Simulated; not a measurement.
# Na2Er2O4, PBE +U: a self-consistent calculation at fixed positions

Program: an electronic-structure code (development build), plane waves with its own PAW datasets. The cell matches entry 1533716 of the Crystallography Open Database, at 0.999 times its volume per atom.

## Input

Lengths are in Å, energies in eV and positions fractional. Keys for the starting density, mixing and convergence are left out.

```yaml
crystal:
  lattice:
    - [0.0, 1.95297399, 11.05798333]
    - [3.38266539, 0.0, 0.0]
    - [0.0, -1.95298399, 5.52899166]
  atoms:
    - { symbol: Na, position: [0.0, 0.5, 0.5] }
    - { symbol: Na, position: [0.5, 0.0, 0.5] }
    - { symbol: Er, position: [0.0, 0.0, 0.0], spin: 3.0 }
    - { symbol: Er, position: [0.5, 0.5, 0.0], spin: 3.0 }
    - { symbol: O, position: [0.264, 0.0, 0.264] }
    - { symbol: O, position: [0.764, 0.5, 0.264] }
    - { symbol: O, position: [0.236, 0.5, 0.736] }
    - { symbol: O, position: [0.736, 0.0, 0.736] }
kpoints:
  mp_grid: { grid: [3, 5, 6], shift: [0.5, 0.5, 0.0] }
magnetization:
  spin_polarized: true
scf:
  occupations: { method: fermi_dirac, width: 0.013 }
hamiltonian:
  pseudopotentials: { kind: paw }
  xc: pbe
  hubbard:
    projectors: all-electron-ortho-atomic
    sites: [{ species: Er, l: f, u_eff: 2.57 }]
basis:
  ecutwfc: 420
```

## Result

- Free energy: -29427.8805 eV per cell, -3678.4851 eV per atom (its zero depends on the PAW datasets)
- Energy extrapolated to zero smearing: -29427.8805 eV per cell
- Valence electrons: 86
- k-points at the start of the run: 46 (the crystal's symmetry wasn't imposed)
- Spin: collinear
- Total spin moment of the cell: about 6.0 μB

Electrons near each atom are the smooth valence density's integral over a sphere (radii in Å: Na 1.40, Er 1.40, O 0.95). The spheres may overlap, only waves up to 11 Å⁻¹ are summed, and the values aren't ionic charges. The spin moments are the program's own, from other spheres that don't overlap.

| Atom | Electrons | Spin moment, μB |
|---|---|---|
| Na 1 | 8.35 | 0.00 |
| Na 2 | 8.35 | 0.00 |
| Er 3 | 20.13 | 2.92 |
| Er 4 | 20.13 | 2.92 |
| O 5 | 5.69 | 0.01 |
| O 6 | 5.69 | 0.01 |
| O 7 | 5.69 | 0.01 |
| O 8 | 5.69 | 0.01 |

Long-wave Fourier components of the smooth valence density, as the integral over the cell of the density times exp(-iG·r), in electrons:

| h k l | d, Å | Re | Im |
|---|---|---|---|
| 2 0 1 | 5.529 | 27.7 | 0.00 |
| 1 1 0 | 2.885 | 13.4 | 0.00 |
| 1 -1 0 | 2.885 | 13.4 | 0.00 |
| 0 0 1 | 2.885 | 13.4 | 0.00 |
| 4 0 2 | 2.764 | 25.3 | 0.00 |
| 1 1 1 | 2.762 | 23.1 | 0.00 |
| 1 -1 1 | 2.762 | 23.1 | 0.00 |
| 2 0 0 | 2.762 | 23.1 | 0.00 |
| 3 1 1 | 2.393 | 50.6 | 0.00 |
| 3 -1 1 | 2.393 | 50.6 | 0.00 |
| 2 0 2 | 2.393 | 50.6 | 0.00 |
| 3 1 2 | 2.196 | 5.21 | 0.00 |
| 3 -1 2 | 2.196 | 5.21 | 0.00 |
| 4 0 1 | 2.196 | 5.21 | 0.00 |

This state isn't known to be the ground state. An open f shell has many self-consistent states, and a run often ends in a higher one.
